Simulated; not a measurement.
# Au, r2SCAN: a self-consistent calculation at fixed positions

Program: an electronic-structure code (development build), plane waves with its own PAW datasets. The cell matches entry 1100138 of the Crystallography Open Database, at 1.024 times its volume per atom.

## Input

Lengths are in Å, energies in eV and positions fractional. Keys for the starting density, mixing and convergence are left out.

```yaml
crystal:
  lattice:
    - [0.0, 2.05104128, 2.05104128]
    - [2.05104128, 0.0, 2.05104128]
    - [2.05104128, 2.05104128, 0.0]
  atoms:
    - { symbol: Au, position: [0.0, 0.0, 0.0] }
kpoints:
  mp_grid: { grid: [7, 7, 7], shift: [0.0, 0.0, 0.0] }
magnetization:
  spin_polarized: false
scf:
  occupations: { method: fermi_dirac }
  lower_state_search: "off"
hamiltonian:
  pseudopotentials: { kind: paw }
  xc: r2scan
basis:
  ecutwfc: 500
```

## Result

- Free energy: -13163.5646 eV per cell, -13163.5646 eV per atom (its zero depends on the PAW datasets)
- Energy extrapolated to zero smearing: -13163.5632 eV per cell
- Valence electrons: 19
- k-points at the start of the run: 20
- Spin: not polarised

Electrons near each atom are the smooth valence density's integral over a sphere (radii in Å: Au 1.40). The spheres may overlap, only waves up to 11 Å⁻¹ are summed, and the values aren't ionic charges.

| Atom | Electrons |
|---|---|
| Au 1 | 17.89 |

Long-wave Fourier components of the smooth valence density, as its integral over the cell times exp(-iG·r), in electrons:

| h k l | d, Å | Re | Im |
|---|---|---|---|
| 0 0 1 | 2.368 | 9.10 | 0.00 |
| 0 1 0 | 2.368 | 9.10 | 0.00 |
| 1 0 0 | 2.368 | 9.10 | 0.00 |
| 1 1 1 | 2.368 | 9.10 | 0.00 |
| 0 1 1 | 2.051 | 7.39 | 0.00 |
| 1 0 1 | 2.051 | 7.39 | 0.00 |
| 1 1 0 | 2.051 | 7.39 | 0.00 |
| 0 1 -1 | 1.450 | 3.44 | 0.00 |
| 1 0 -1 | 1.450 | 3.44 | 0.00 |
| 1 1 2 | 1.450 | 3.44 | 0.00 |
| 1 2 1 | 1.450 | 3.44 | 0.00 |
| 1 -1 0 | 1.450 | 3.44 | 0.00 |
| 2 1 1 | 1.450 | 3.44 | 0.00 |
| 0 1 2 | 1.237 | 1.94 | 0.00 |

This state isn't known to be the ground state.
